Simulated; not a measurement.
# Ru3FZn6, r2SCAN: a self-consistent calculation at fixed positions

Program: an electronic-structure code (development build), plane waves with its own PAW datasets. The cell is a stack of two films. It was generated, and needn't be a real material.

## Input

Lengths are in Å, energies in eV and positions fractional. Keys for the starting density, mixing and convergence are left out.

```yaml
crystal:
  lattice:
    - [4.205809, 0.084793, -0.003529]
    - [0.071178, 3.39799, -0.042438]
    - [-0.008098, -0.11601, 9.587867]
  atoms:
    - { symbol: Ru, position: [0.611367, 0.727574, 0.08067], spin: 2.0 }
    - { symbol: F, position: [0.098961, 0.760418, 0.092007] }
    - { symbol: Ru, position: [0.796188, 0.1856, 0.683011], spin: 2.0 }
    - { symbol: Ru, position: [0.304465, 0.670793, 0.269266], spin: 2.0 }
    - { symbol: Zn, position: [0.339752, 0.177377, 0.874053] }
    - { symbol: Zn, position: [0.825734, 0.684663, 0.869519] }
    - { symbol: Zn, position: [0.312192, 0.153477, 0.486434] }
    - { symbol: Zn, position: [0.811299, 0.668681, 0.481524] }
    - { symbol: Zn, position: [0.307365, 0.66578, 0.673167] }
    - { symbol: Zn, position: [0.811146, 0.171526, 0.29097] }
kpoints:
  mp_grid: { grid: [4, 5, 2], shift: [0.0, 0.5, 0.5] }
magnetization:
  spin_polarized: true
scf:
  occupations: { method: fermi_dirac, width: 0.1129 }
hamiltonian:
  pseudopotentials: { kind: paw }
  xc: r2scan
basis:
  ecutwfc: 500
```

## Result

- Free energy: -38431.4134 eV per cell, -3843.1413 eV per atom (its zero depends on the PAW datasets)
- Energy extrapolated to zero smearing: -38431.3141 eV per cell
- Valence electrons: 127
- k-points at the start of the run: 20
- Spin: collinear
- Total spin moment of the cell: about 1.8 μB

Electrons near each atom are the smooth valence density's integral over a sphere (radii in Å: Ru 1.40, F 0.96, Zn 1.40). The spheres may overlap, only waves up to 11 Å⁻¹ are summed, and the values aren't ionic charges. The spin moments are the program's own, from other spheres that don't overlap.

| Atom | Electrons | Spin moment, μB |
|---|---|---|
| Ru 1 | 15.43 | 0.69 |
| F 2 | 6.84 | 0.03 |
| Ru 3 | 15.30 | -0.04 |
| Ru 4 | 15.47 | 0.61 |
| Zn 5 | 11.37 | -0.01 |
| Zn 6 | 11.83 | 0.01 |
| Zn 7 | 11.55 | 0.00 |
| Zn 8 | 11.59 | 0.00 |
| Zn 9 | 11.59 | 0.00 |
| Zn 10 | 11.50 | -0.01 |

Long-wave Fourier components of the smooth valence density, as its integral over the cell times exp(-iG·r), in electrons:

| h k l | d, Å | Re | Im |
|---|---|---|---|
| 0 0 1 | 9.586 | -4.32 | 1.06 |
| 0 0 2 | 4.793 | -7.39 | -2.13 |
| 1 0 0 | 4.203 | -5.68 | 5.03 |
| 1 0 -1 | 3.851 | -1.41 | 0.77 |
| 1 0 1 | 3.848 | -7.76 | 4.17 |
| 0 1 0 | 3.395 | -1.15 | 16.1 |
| 0 1 -1 | 3.225 | -12.8 | 12.8 |
| 0 0 3 | 3.195 | -1.86 | 2.35 |
| 0 1 1 | 3.176 | 9.81 | 15.4 |
| 1 0 -2 | 3.162 | -3.01 | -1.11 |
| 1 0 2 | 3.159 | -1.69 | 5.17 |
| 0 1 -2 | 2.803 | -11.6 | 4.26 |
| 0 1 2 | 2.739 | 13.6 | 9.18 |
| 1 1 0 | 2.696 | 0.11 | -0.37 |

This state isn't known to be the ground state.
